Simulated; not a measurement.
# Ir2LiO6Ag3, PBE: a self-consistent calculation at fixed positions

Program: an electronic-structure code (development build), plane waves with its own PAW datasets. The cell is disordered. It was generated, and needn't be a real material.

## Input

Lengths are in Å, energies in eV and positions fractional. Keys for the starting density, mixing and convergence are left out.

```yaml
crystal:
  lattice:
    - [5.017081, 0.994593, -0.05982]
    - [0.539301, 6.672495, -0.258854]
    - [-1.291726, 0.174124, 5.142578]
  atoms:
    - { symbol: Ir, position: [0.575848, 0.398083, 0.454571] }
    - { symbol: Ir, position: [0.662526, 0.02949, 0.794807] }
    - { symbol: Li, position: [0.091593, 0.109766, 0.623176] }
    - { symbol: O, position: [0.826602, 0.039589, 0.24531] }
    - { symbol: O, position: [0.879209, 0.298436, 0.176614] }
    - { symbol: O, position: [0.447602, 0.808659, 0.491346] }
    - { symbol: O, position: [0.626021, 0.635848, 0.783294] }
    - { symbol: O, position: [0.548787, 0.411485, 0.933242] }
    - { symbol: O, position: [0.217906, 0.438583, 0.672507] }
    - { symbol: Ag, position: [0.193931, 0.720374, 0.954247] }
    - { symbol: Ag, position: [0.336737, 0.088006, 0.180548] }
    - { symbol: Ag, position: [0.775915, 0.69739, 0.231412] }
kpoints:
  mp_grid: { grid: [4, 3, 4], shift: [0.0, 0.0, 0.0] }
magnetization:
  spin_polarized: false
scf:
  occupations: { method: fermi_dirac }
  lower_state_search: "off"
hamiltonian:
  pseudopotentials: { kind: paw }
  xc: pbe
basis:
  ecutwfc: 420
```

## Result

- Free energy: -50227.6664 eV per cell, -4185.6389 eV per atom (its zero depends on the PAW datasets)
- Energy extrapolated to zero smearing: -50227.5058 eV per cell
- Valence electrons: 130
- k-points at the start of the run: 26
- Spin: not polarised

Electrons near each atom are the smooth valence density's integral over a sphere (radii in Å: Ir 1.40, Li 1.40, O 0.95, Ag 1.40). The spheres may overlap, only waves up to 11 Å⁻¹ are summed, and the values aren't ionic charges.

| Atom | Electrons |
|---|---|
| Ir 1 | 15.42 |
| Ir 2 | 15.47 |
| Li 3 | 2.70 |
| O 4 | 5.38 |
| O 5 | 5.36 |
| O 6 | 5.36 |
| O 7 | 5.34 |
| O 8 | 5.31 |
| O 9 | 5.35 |
| Ag 10 | 17.91 |
| Ag 11 | 17.95 |
| Ag 12 | 17.92 |

Long-wave Fourier components of the smooth valence density, as its integral over the cell times exp(-iG·r), in electrons:

| h k l | d, Å | Re | Im |
|---|---|---|---|
| 0 1 0 | 6.438 | 2.72 | 8.48 |
| 0 0 1 | 5.140 | 13.8 | -13.4 |
| 1 0 0 | 4.769 | -23.5 | 10.2 |
| 1 1 0 | 4.465 | 0.25 | 5.07 |
| 0 1 1 | 4.108 | 7.01 | 7.98 |
| 1 0 -1 | 4.026 | 3.33 | -5.60 |
| 0 1 -1 | 3.931 | 11.4 | 16.7 |
| 1 1 -1 | 3.763 | 17.7 | -8.50 |
| 1 -1 0 | 3.409 | 0.40 | -12.2 |
| 0 2 0 | 3.219 | -2.14 | -14.1 |
| 1 -1 -1 | 3.146 | 9.56 | 8.17 |
| 1 0 1 | 3.132 | 15.1 | -14.2 |
| 1 2 0 | 3.092 | -17.0 | -2.42 |
| 1 1 1 | 3.080 | -17.3 | 21.7 |

This state isn't known to be the ground state.
